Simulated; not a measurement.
# Rb7H7, PBE: a self-consistent calculation at fixed positions

Program: an electronic-structure code (development build), plane waves with its own PAW datasets. The cell is a slab in vacuum. It was generated, and needn't be a real material.

## Input

Lengths are in Å, energies in eV and positions fractional. Keys for the starting density, mixing and convergence are left out.

```yaml
crystal:
  lattice:
    - [4.276779, 0.0, 0.0]
    - [2.106169, 3.654912, 0.0]
    - [0.0, 0.0, 33.241142]
  atoms:
    - { symbol: Rb, position: [0.103742, 0.055515, 0.023648] }
    - { symbol: Rb, position: [0.390419, 0.466361, 0.138265] }
    - { symbol: Rb, position: [0.760903, 0.771651, 0.235872] }
    - { symbol: Rb, position: [0.072178, 0.076664, 0.345433] }
    - { symbol: Rb, position: [0.44201, 0.405649, 0.44547] }
    - { symbol: Rb, position: [0.752013, 0.731709, 0.553034] }
    - { symbol: Rb, position: [0.120309, 0.023079, 0.658134] }
    - { symbol: H, position: [0.759654, 0.698803, 0.078109] }
    - { symbol: H, position: [0.101273, 0.073792, 0.184044] }
    - { symbol: H, position: [0.412314, 0.446544, 0.293997] }
    - { symbol: H, position: [0.750425, 0.721963, 0.389114] }
    - { symbol: H, position: [0.120679, 0.031565, 0.503362] }
    - { symbol: H, position: [0.482628, 0.423053, 0.606678] }
    - { symbol: H, position: [0.769973, 0.759466, 0.713202] }
kpoints:
  mp_grid: { grid: [5, 5, 1], shift: [0.0, 0.5, 0.0] }
magnetization:
  spin_polarized: false
scf:
  occupations: { method: fermi_dirac, width: 0.0127 }
  lower_state_search: "off"
hamiltonian:
  pseudopotentials: { kind: paw }
  xc: pbe
basis:
  ecutwfc: 420
```

## Result

- Free energy: -22982.5978 eV per cell, -1641.6141 eV per atom (its zero depends on the PAW datasets)
- Energy extrapolated to zero smearing: -22982.5941 eV per cell
- Valence electrons: 70
- k-points at the start of the run: 13
- Spin: not polarised

Electrons near each atom are the smooth valence density's integral over a sphere (radii in Å: Rb 1.40, H 0.66). The spheres may overlap, only waves up to 11 Å⁻¹ are summed, and the values aren't ionic charges.

| Atom | Electrons |
|---|---|
| Rb 1 | 7.44 |
| Rb 2 | 7.46 |
| Rb 3 | 7.45 |
| Rb 4 | 7.47 |
| Rb 5 | 7.45 |
| Rb 6 | 7.46 |
| Rb 7 | 7.45 |
| H 8 | 0.59 |
| H 9 | 0.61 |
| H 10 | 0.59 |
| H 11 | 0.61 |
| H 12 | 0.59 |
| H 13 | 0.60 |
| H 14 | 0.52 |

Long-wave Fourier components of the smooth valence density, as its integral over the cell times exp(-iG·r), in electrons:

| h k l | d, Å | Re | Im |
|---|---|---|---|
| 0 0 1 | 33.241 | -13.2 | -18.3 |
| 0 0 2 | 16.621 | 4.60 | -13.9 |
| 0 0 3 | 11.080 | 6.10 | -1.25 |
| 0 0 4 | 8.310 | -1.50 | 1.06 |
| 0 0 5 | 6.648 | 3.80 | -4.16 |
| 0 0 6 | 5.540 | 7.71 | -4.82 |
| 0 0 7 | 4.749 | 3.68 | 1.06 |
| 0 0 8 | 4.155 | 0.40 | -4.94 |
| 1 0 0 | 3.706 | 4.01 | -2.81 |
| 0 0 9 | 3.693 | 19.0 | -12.3 |
| 1 0 1 | 3.683 | 2.21 | -1.53 |
| 1 0 -1 | 3.683 | 1.68 | -6.75 |
| 1 1 0 | 3.677 | 4.74 | -4.42 |
| 0 1 0 | 3.655 | 4.92 | 2.73 |

This state isn't known to be the ground state.
